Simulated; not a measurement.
# Re2Pt2I4Br2Sn, a composed functional: a self-consistent calculation at fixed positions

Program: an electronic-structure code (development build), plane waves with its own PAW datasets. The cell is a crystal's, with a point defect. It was generated, and needn't be a real material.

## Input

Lengths are in Å, energies in eV and positions fractional. Keys for the starting density, mixing and convergence are left out.

```yaml
crystal:
  lattice:
    - [5.292908, -0.015017, 0.040423]
    - [-0.040528, 14.584766, 0.200865]
    - [-0.154893, 0.06816, 4.94507]
  atoms:
    - { symbol: Re, position: [0.992051, 0.002717, 0.51266] }
    - { symbol: Re, position: [0.026653, 0.508891, 0.506088] }
    - { symbol: Pt, position: [0.403171, 0.245606, 0.484875] }
    - { symbol: Pt, position: [0.637465, 0.75533, 0.497252] }
    - { symbol: I, position: [0.978712, 0.133367, 0.054282] }
    - { symbol: I, position: [0.039376, 0.642223, 0.992666] }
    - { symbol: I, position: [0.003342, 0.860423, 0.998929] }
    - { symbol: I, position: [0.9467, 0.365605, 0.981449] }
    - { symbol: Br, position: [0.52137, 0.010633, 0.490364] }
    - { symbol: Br, position: [0.457463, 0.493293, 0.521095] }
    - { symbol: Sn, position: [0.503877, 0.610711, 0.877311] }
kpoints:
  mp_grid: { grid: [4, 2, 4], shift: [0.5, 0.0, 0.0] }
magnetization:
  spin_polarized: false
scf:
  occupations: { method: fermi_dirac }
  lower_state_search: "off"
hamiltonian:
  pseudopotentials: { kind: paw }
  xc:
    exchange: { pbe: { weight: 1.0, kappa: 0.536, mu: 0.1988 } }
    correlation: pbe
basis:
  ecutwfc: 420
```

## Result

- Free energy: -88079.0418 eV per cell, -8007.1856 eV per atom (its zero depends on the PAW datasets)
- Energy extrapolated to zero smearing: -88078.7305 eV per cell
- Valence electrons: 162
- k-points at the start of the run: 16
- Spin: not polarised

Electrons near each atom are the smooth valence density's integral over a sphere (radii in Å: Re 1.40, Pt 1.40, I 1.40, Br 1.40, Sn 1.40). The spheres may overlap, only waves up to 11 Å⁻¹ are summed, and the values aren't ionic charges.

| Atom | Electrons |
|---|---|
| Re 1 | 13.08 |
| Re 2 | 13.30 |
| Pt 3 | 16.48 |
| Pt 4 | 16.60 |
| I 5 | 14.93 |
| I 6 | 15.08 |
| I 7 | 14.94 |
| I 8 | 14.92 |
| Br 9 | 6.02 |
| Br 10 | 6.31 |
| Sn 11 | 12.32 |

Long-wave Fourier components of the smooth valence density, as its integral over the cell times exp(-iG·r), in electrons:

| h k l | d, Å | Re | Im |
|---|---|---|---|
| 0 1 0 | 14.581 | -8.99 | 9.45 |
| 0 2 0 | 7.290 | -1.76 | -14.1 |
| 1 0 0 | 5.292 | 34.8 | 3.81 |
| 1 -1 0 | 4.982 | 21.0 | 7.19 |
| 1 1 0 | 4.966 | -3.64 | 2.10 |
| 0 0 1 | 4.945 | -1.05 | 5.51 |
| 0 3 0 | 4.860 | 3.26 | 6.13 |
| 0 1 1 | 4.722 | -15.7 | -4.45 |
| 0 1 -1 | 4.644 | 1.77 | 16.7 |
| 1 -2 0 | 4.292 | 29.9 | -13.2 |
| 1 2 0 | 4.272 | 17.7 | 4.39 |
| 0 2 1 | 4.146 | -6.94 | -0.20 |
| 0 2 -1 | 4.041 | -9.94 | -8.90 |
| 1 0 -1 | 3.656 | 44.9 | 8.10 |

This state isn't known to be the ground state.
